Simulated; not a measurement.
# Co8Cl16, r2SCAN: a self-consistent calculation at fixed positions

Program: an electronic-structure code (development build), plane waves with its own PAW datasets. The cell is a crystal's, with a point defect. It was generated, and needn't be a real material.

## Input

Lengths are in Å, energies in eV and positions fractional. Keys for the starting density, mixing and convergence are left out.

```yaml
crystal:
  lattice:
    - [3.480044, -0.004887, -5.798152]
    - [1.766859, 9.096814, 0.023772]
    - [5.243835, -3.006135, 5.809901]
  atoms:
    - { symbol: Co, position: [0.99604, 0.008814, 0.002045] }
    - { symbol: Co, position: [0.49011, 0.500953, 0.496739] }
    - { symbol: Co, position: [0.263252, 0.757513, 0.256875] }
    - { symbol: Co, position: [0.371558, 0.124646, 0.357921] }
    - { symbol: Co, position: [0.745554, 0.237484, 0.755604] }
    - { symbol: Cl, position: [0.099277, 0.364143, 0.107015] }
    - { symbol: Co, position: [0.862029, 0.614961, 0.885177] }
    - { symbol: Co, position: [0.616739, 0.854158, 0.617763] }
    - { symbol: Cl, position: [0.781708, 0.247361, 0.049429] }
    - { symbol: Cl, position: [0.296155, 0.745179, 0.543549] }
    - { symbol: Cl, position: [0.043971, 0.997519, 0.304782] }
    - { symbol: Co, position: [0.19009, 0.361391, 0.431778] }
    - { symbol: Cl, position: [0.577517, 0.482807, 0.815911] }
    - { symbol: Cl, position: [0.912897, 0.609717, 0.177404] }
    - { symbol: Cl, position: [0.677323, 0.874245, 0.944399] }
    - { symbol: Cl, position: [0.43656, 0.129624, 0.682953] }
    - { symbol: Cl, position: [0.568774, 0.888949, 0.334255] }
    - { symbol: Cl, position: [0.326779, 0.121112, 0.064464] }
    - { symbol: Cl, position: [0.068476, 0.380289, 0.826916] }
    - { symbol: Cl, position: [0.443265, 0.507153, 0.198674] }
    - { symbol: Cl, position: [0.820435, 0.63705, 0.577493] }
    - { symbol: Cl, position: [0.941196, 0.013057, 0.708529] }
    - { symbol: Cl, position: [0.700404, 0.258306, 0.451875] }
    - { symbol: Cl, position: [0.19352, 0.765088, 0.9526] }
kpoints:
  mp_grid: { grid: [3, 2, 3], shift: [0.5, 0.5, 0.5] }
magnetization:
  spin_polarized: false
scf:
  occupations: { method: fermi_dirac, width: 0.0172 }
  lower_state_search: "off"
hamiltonian:
  pseudopotentials: { kind: paw }
  xc: r2scan
basis:
  ecutwfc: 500
```

## Result

- Free energy: -58390.9990 eV per cell, -2432.9583 eV per atom (its zero depends on the PAW datasets)
- Energy extrapolated to zero smearing: -58390.9740 eV per cell
- Valence electrons: 248
- k-points at the start of the run: 9
- Spin: not polarised

Electrons near each atom are the smooth valence density's integral over a sphere (radii in Å: Co 1.39, Cl 1.28). The spheres may overlap, only waves up to 11 Å⁻¹ are summed, and the values aren't ionic charges.

| Atom | Electrons |
|---|---|
| Co 1 | 16.18 |
| Co 2 | 16.18 |
| Co 3 | 16.15 |
| Co 4 | 16.22 |
| Co 5 | 16.37 |
| Cl 6 | 6.24 |
| Co 7 | 16.22 |
| Co 8 | 16.21 |
| Cl 9 | 6.19 |
| Cl 10 | 6.22 |
| Cl 11 | 6.17 |
| Co 12 | 16.05 |
| Cl 13 | 6.22 |
| Cl 14 | 6.18 |
| Cl 15 | 6.15 |
| Cl 16 | 6.19 |
| Cl 17 | 6.23 |
| Cl 18 | 6.19 |
| Cl 19 | 6.21 |
| Cl 20 | 6.15 |
| Cl 21 | 6.21 |
| Cl 22 | 6.21 |
| Cl 23 | 6.17 |
| Cl 24 | 6.17 |

Long-wave Fourier components of the smooth valence density, as its integral over the cell times exp(-iG·r), in electrons:

| h k l | d, Å | Re | Im |
|---|---|---|---|
| 0 1 0 | 9.011 | 1.42 | -2.57 |
| 0 0 1 | 7.881 | -12.8 | 0.21 |
| 0 1 -1 | 6.683 | 8.01 | 10.6 |
| 1 0 0 | 6.503 | -6.67 | 0.24 |
| 1 0 -1 | 5.805 | 114 | 12.4 |
| 0 1 1 | 5.388 | 14.1 | 2.49 |
| 1 1 -1 | 5.362 | 13.6 | -3.50 |
| 1 1 0 | 5.362 | 1.02 | -3.10 |
| 1 -1 0 | 5.189 | 5.06 | 0.08 |
| 1 -1 -1 | 4.508 | -2.06 | -15.7 |
| 0 2 0 | 4.505 | -3.64 | -2.35 |
| 1 0 1 | 4.480 | -7.14 | 21.5 |
| 0 2 -1 | 4.331 | 8.19 | -15.1 |
| 1 -1 1 | 4.178 | -9.61 | -19.4 |

This state isn't known to be the ground state.
